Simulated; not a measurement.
# Ca4Ge6Cu2, PBE: a self-consistent calculation at fixed positions

Program: an electronic-structure code (development build), plane waves with its own PAW datasets. The cell is a known structure type with other elements put in, then strained and with its atoms displaced. It was generated, and needn't be a real material.

## Input

Lengths are in Å, energies in eV and positions fractional. Keys for the starting density, mixing and convergence are left out.

```yaml
crystal:
  lattice:
    - [-3.938719, 6.778187, -0.155884]
    - [4.138023, 0.021502, 4.398675]
    - [4.369574, 7.027131, -0.186897]
  atoms:
    - { symbol: Ca, position: [0.233605, 0.47214, 0.76349] }
    - { symbol: Ca, position: [0.758806, 0.504049, 0.241267] }
    - { symbol: Ca, position: [0.263664, 0.502654, 0.244819] }
    - { symbol: Ca, position: [0.732521, 0.512553, 0.782915] }
    - { symbol: Ge, position: [0.817546, 0.977849, 0.33847] }
    - { symbol: Ge, position: [0.16615, 0.00145, 0.662152] }
    - { symbol: Ge, position: [0.666833, 0.976631, 0.167281] }
    - { symbol: Ge, position: [0.313611, 0.992127, 0.833901] }
    - { symbol: Ge, position: [0.171467, 0.009366, 0.163444] }
    - { symbol: Ge, position: [0.838171, 0.00906, 0.841714] }
    - { symbol: Cu, position: [0.665514, 0.977764, 0.672492] }
    - { symbol: Cu, position: [0.34073, 0.974873, 0.321337] }
kpoints:
  mp_grid: { grid: [4, 4, 3], shift: [0.0, 0.0, 0.0] }
magnetization:
  spin_polarized: false
scf:
  occupations: { method: fermi_dirac }
  lower_state_search: "off"
hamiltonian:
  pseudopotentials: { kind: paw }
  xc: pbe
basis:
  ecutwfc: 420
```

## Result

- Free energy: -46292.1050 eV per cell, -3857.6754 eV per atom (its zero depends on the PAW datasets)
- Energy extrapolated to zero smearing: -46292.0584 eV per cell
- Valence electrons: 162
- k-points at the start of the run: 26
- Spin: not polarised

Electrons near each atom are the smooth valence density's integral over a sphere (radii in Å: Ca 1.40, Ge 1.40, Cu 1.40). The spheres may overlap, only waves up to 11 Å⁻¹ are summed, and the values aren't ionic charges.

| Atom | Electrons |
|---|---|
| Ca 1 | 8.51 |
| Ca 2 | 8.48 |
| Ca 3 | 8.43 |
| Ca 4 | 8.44 |
| Ge 5 | 13.28 |
| Ge 6 | 13.32 |
| Ge 7 | 13.44 |
| Ge 8 | 13.25 |
| Ge 9 | 13.22 |
| Ge 10 | 13.33 |
| Cu 11 | 18.60 |
| Cu 12 | 18.76 |

Long-wave Fourier components of the smooth valence density, as its integral over the cell times exp(-iG·r), in electrons:

| h k l | d, Å | Re | Im |
|---|---|---|---|
| 1 0 1 | 6.887 | -3.38 | 3.47 |
| 0 0 1 | 5.711 | -0.15 | -0.69 |
| 0 1 1 | 5.546 | -2.14 | -2.66 |
| 1 -1 0 | 5.499 | -0.48 | 3.74 |
| 1 0 0 | 5.394 | -5.90 | -0.12 |
| 0 1 0 | 4.410 | 73.0 | 7.00 |
| 1 -1 -1 | 4.148 | 10.1 | -6.61 |
| 1 0 2 | 3.804 | 8.94 | 2.41 |
| 1 -1 1 | 3.797 | -3.74 | 2.19 |
| 1 1 2 | 3.673 | 12.3 | 8.30 |
| 0 1 2 | 3.653 | -23.7 | -6.44 |
| 1 1 1 | 3.636 | -3.52 | -1.01 |
| 2 -1 1 | 3.632 | 8.68 | -4.56 |
| 2 0 1 | 3.530 | 12.4 | 0.62 |

This state isn't known to be the ground state.
